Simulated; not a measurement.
# Be2Se6Tb2Zn2, r2SCAN: a self-consistent calculation at fixed positions

Program: an electronic-structure code (development build), plane waves with its own PAW datasets. The cell is a known structure type with other elements put in, then strained and with its atoms displaced. It was generated, and needn't be a real material.

## Input

Lengths are in Å, energies in eV and positions fractional. Keys for the starting density, mixing and convergence are left out.

```yaml
crystal:
  lattice:
    - [3.892966, 0.025465, 0.065545]
    - [1.898069, -7.137785, 0.119378]
    - [-0.173098, 0.120303, -10.254351]
  atoms:
    - { symbol: Be, position: [0.752859, 0.519989, 0.766327] }
    - { symbol: Be, position: [0.294517, 0.477101, 0.248824] }
    - { symbol: Se, position: [0.04215, 0.89799, 0.74943] }
    - { symbol: Se, position: [0.975918, 0.120004, 0.240712] }
    - { symbol: Tb, position: [0.974194, 0.009404, 0.989958] }
    - { symbol: Tb, position: [0.995812, 0.982496, 0.511377] }
    - { symbol: Se, position: [0.347076, 0.247204, 0.927875] }
    - { symbol: Se, position: [0.593368, 0.762397, 0.440827] }
    - { symbol: Se, position: [0.627257, 0.766056, 0.060656] }
    - { symbol: Se, position: [0.429433, 0.224023, 0.557548] }
    - { symbol: Zn, position: [0.478666, 0.070823, 0.736557] }
    - { symbol: Zn, position: [0.598411, 0.955618, 0.253925] }
kpoints:
  mp_grid: { grid: [5, 3, 2], shift: [0.5, 0.5, 0.5] }
magnetization:
  spin_polarized: false
scf:
  occupations: { method: fermi_dirac }
  lower_state_search: standard
hamiltonian:
  pseudopotentials: { kind: paw }
  xc: r2scan
basis:
  ecutwfc: 500
```

## Result

- Free energy: -59612.6574 eV per cell, -4967.7214 eV per atom (its zero depends on the PAW datasets)
- Energy extrapolated to zero smearing: -59612.5590 eV per cell
- Valence electrons: 162
- k-points at the start of the run: 15
- Spin: not polarised

Electrons near each atom are the smooth valence density's integral over a sphere (radii in Å: Be 1.31, Se 1.40, Tb 1.40, Zn 1.40). The spheres may overlap, only waves up to 11 Å⁻¹ are summed, and the values aren't ionic charges.

| Atom | Electrons |
|---|---|
| Be 1 | 0.91 |
| Be 2 | 0.89 |
| Se 3 | 15.48 |
| Se 4 | 15.39 |
| Tb 5 | 17.11 |
| Tb 6 | 17.22 |
| Se 7 | 15.22 |
| Se 8 | 15.24 |
| Se 9 | 15.17 |
| Se 10 | 15.37 |
| Zn 11 | 12.03 |
| Zn 12 | 11.80 |

Long-wave Fourier components of the smooth valence density, as its integral over the cell times exp(-iG·r), in electrons:

| h k l | d, Å | Re | Im |
|---|---|---|---|
| 0 0 1 | 10.248 | -0.84 | 3.26 |
| 0 1 0 | 7.149 | 79.5 | -2.07 |
| 0 1 -1 | 5.931 | -12.9 | -5.27 |
| 0 1 1 | 5.798 | 8.36 | -0.14 |
| 0 0 2 | 5.124 | 19.8 | -1.49 |
| 0 1 -2 | 4.213 | -5.06 | 8.57 |
| 0 1 2 | 4.118 | -4.37 | 0.50 |
| 1 0 0 | 3.768 | -3.38 | 5.69 |
| 1 1 0 | 3.741 | -4.02 | 6.38 |
| 0 2 0 | 3.574 | -2.72 | -1.43 |
| 1 0 -1 | 3.567 | -15.1 | -0.32 |
| 1 1 -1 | 3.559 | 20.0 | -4.77 |
| 1 0 1 | 3.506 | 28.9 | -0.41 |
| 1 1 1 | 3.471 | -25.4 | -0.29 |

This state isn't known to be the ground state.
